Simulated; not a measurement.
# ReO6YSr2, PBE +U: a self-consistent calculation at fixed positions

Program: an electronic-structure code (development build), plane waves with its own PAW datasets. The cell matches entry 1534232 of the Crystallography Open Database, at 1.018 times its volume per atom.

## Input

Lengths are in Å, energies in eV and positions fractional. Keys for the starting density, mixing and convergence are left out.

```yaml
crystal:
  lattice:
    - [0.0, 4.123588, 4.123588]
    - [4.123588, 0.0, 4.123588]
    - [4.123588, 4.123588, 0.0]
  atoms:
    - { symbol: Re, position: [0.0, 0.0, 0.0] }
    - { symbol: O, position: [0.75, 0.25, 0.25] }
    - { symbol: O, position: [0.25, 0.75, 0.25] }
    - { symbol: O, position: [0.25, 0.75, 0.75] }
    - { symbol: O, position: [0.75, 0.25, 0.75] }
    - { symbol: O, position: [0.25, 0.25, 0.75] }
    - { symbol: O, position: [0.75, 0.75, 0.25] }
    - { symbol: "Y", position: [0.5, 0.5, 0.5] }
    - { symbol: Sr, position: [0.25, 0.25, 0.25] }
    - { symbol: Sr, position: [0.75, 0.75, 0.75] }
kpoints:
  mp_grid: { grid: [4, 4, 4], shift: [0.0, 0.0, 0.0] }
magnetization:
  spin_polarized: true
scf:
  occupations: { method: fermi_dirac }
hamiltonian:
  pseudopotentials: { kind: paw }
  xc: pbe
  hubbard:
    projectors: all-electron-ortho-atomic
    sites: [{ species: Re, l: d, u_eff: 3.66 }]
    double_counting: amf
basis:
  ecutwfc: 420
```

## Result

- Free energy: -25220.0167 eV per cell, -2522.0017 eV per atom (its zero depends on the PAW datasets)
- Energy extrapolated to zero smearing: -25220.0092 eV per cell
- Valence electrons: 82
- k-points at the start of the run: 36 (the crystal's symmetry wasn't imposed)
- Spin: collinear
- Total spin moment of the cell: about 0.0 μB

Electrons near each atom are the smooth valence density's integral over a sphere (radii in Å: Re 1.40, O 0.95, Y 1.40, Sr 1.40). The spheres may overlap, only waves up to 11 Å⁻¹ are summed, and the values aren't ionic charges. The spin moments are the program's own, from other spheres that don't overlap.

| Atom | Electrons | Spin moment, μB |
|---|---|---|
| Re 1 | 13.71 | 0.01 |
| O 2 | 5.71 | 0.01 |
| O 3 | 5.71 | -0.02 |
| O 4 | 5.71 | 0.01 |
| O 5 | 5.71 | -0.02 |
| O 6 | 5.71 | 0.01 |
| O 7 | 5.71 | 0.01 |
| Y 8 | 9.88 | 0.00 |
| Sr 9 | 7.96 | 0.00 |
| Sr 10 | 7.96 | 0.00 |

Eigenvalues of the Hubbard occupation matrices (spin up; spin down):

- Re 1 5d: 0.28 0.37 0.41 0.41 0.98; 0.27 0.36 0.41 0.41 0.97

Long-wave Fourier components of the smooth valence density, as its integral over the cell times exp(-iG·r), in electrons:

| h k l | d, Å | Re | Im |
|---|---|---|---|
| 0 0 1 | 4.761 | 3.38 | 0.00 |
| 0 1 0 | 4.761 | 3.38 | 0.00 |
| 1 0 0 | 4.761 | 3.38 | 0.00 |
| 1 1 1 | 4.761 | 3.40 | 0.00 |
| 0 1 1 | 4.124 | 15.6 | 0.00 |
| 1 0 1 | 4.124 | 15.5 | 0.00 |
| 1 1 0 | 4.124 | 15.6 | 0.00 |
| 0 1 -1 | 2.916 | 12.9 | 0.00 |
| 1 0 -1 | 2.916 | 12.9 | 0.00 |
| 1 1 2 | 2.916 | 13.0 | 0.00 |
| 1 2 1 | 2.916 | 13.0 | 0.00 |
| 1 -1 0 | 2.916 | 12.9 | 0.00 |
| 2 1 1 | 2.916 | 13.0 | 0.00 |
| 0 1 2 | 2.487 | 2.22 | 0.00 |

This state isn't known to be the ground state.
